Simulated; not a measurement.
# Ho2Ag2, PBE: a self-consistent calculation at fixed positions

Program: an electronic-structure code (development build), plane waves with its own PAW datasets. The cell matches entry 1509378 of the Crystallography Open Database, at 0.960 times its volume per atom.

## Input

Lengths are in Å, energies in eV and positions fractional. Keys for the starting density, mixing and convergence are left out.

```yaml
crystal:
  lattice:
    - [3.54371456, 0.0, 3.54371456]
    - [0.0, 3.54371456, 0.0]
    - [3.54371456, 0.0, -3.54371456]
  atoms:
    - { symbol: Ho, position: [0.0, 0.5, 0.5], spin: 4.0 }
    - { symbol: Ho, position: [0.5, 0.5, 0.0], spin: -4.0 }
    - { symbol: Ag, position: [0.0, 0.0, 0.0] }
    - { symbol: Ag, position: [0.5, 0.0, 0.5] }
kpoints:
  mp_grid: { grid: [4, 5, 4], shift: [0.0, 0.0, 0.0] }
magnetization:
  spin_polarized: true
scf:
  occupations: { method: fermi_dirac }
hamiltonian:
  pseudopotentials: { kind: paw }
  xc: pbe
basis:
  ecutwfc: 420
```

## Result

- Free energy: -37821.0288 eV per cell, -9455.2572 eV per atom (its zero depends on the PAW datasets)
- Energy extrapolated to zero smearing: -37820.9134 eV per cell
- Valence electrons: 80
- k-points at the start of the run: 42 (the crystal's symmetry wasn't imposed)
- Spin: collinear
- Total spin moment of the cell: about 0.0 μB

Electrons near each atom are the smooth valence density's integral over a sphere (radii in Å: Ho 1.40, Ag 1.40). The spheres may overlap, only waves up to 11 Å⁻¹ are summed, and the values aren't ionic charges. The spin moments are the program's own, from other spheres that don't overlap.

| Atom | Electrons | Spin moment, μB |
|---|---|---|
| Ho 1 | 18.92 | 3.57 |
| Ho 2 | 18.92 | -3.57 |
| Ag 3 | 18.20 | 0.00 |
| Ag 4 | 18.20 | 0.00 |

Long-wave Fourier components of the smooth valence density, as its integral over the cell times exp(-iG·r), in electrons:

| h k l | d, Å | Re | Im |
|---|---|---|---|
| 0 1 0 | 3.544 | -1.78 | 0.00 |
| 1 0 1 | 3.544 | -1.75 | 0.00 |
| 1 0 -1 | 3.544 | -1.75 | 0.00 |
| 0 0 2 | 2.506 | 45.2 | 0.00 |
| 1 1 1 | 2.506 | 45.1 | 0.00 |
| 1 1 -1 | 2.506 | 45.1 | 0.00 |
| 1 -1 1 | 2.506 | 45.1 | 0.00 |
| 1 -1 -1 | 2.506 | 45.1 | 0.00 |
| 2 0 0 | 2.506 | 45.2 | 0.00 |
| 0 1 2 | 2.046 | -2.36 | 0.00 |
| 0 1 -2 | 2.046 | -2.36 | 0.00 |
| 2 1 0 | 2.046 | -2.37 | 0.00 |
| 2 -1 0 | 2.046 | -2.37 | 0.00 |
| 0 2 0 | 1.772 | 29.7 | 0.00 |

This state isn't known to be the ground state. An open f shell has many self-consistent states, and a run often ends in a higher one.
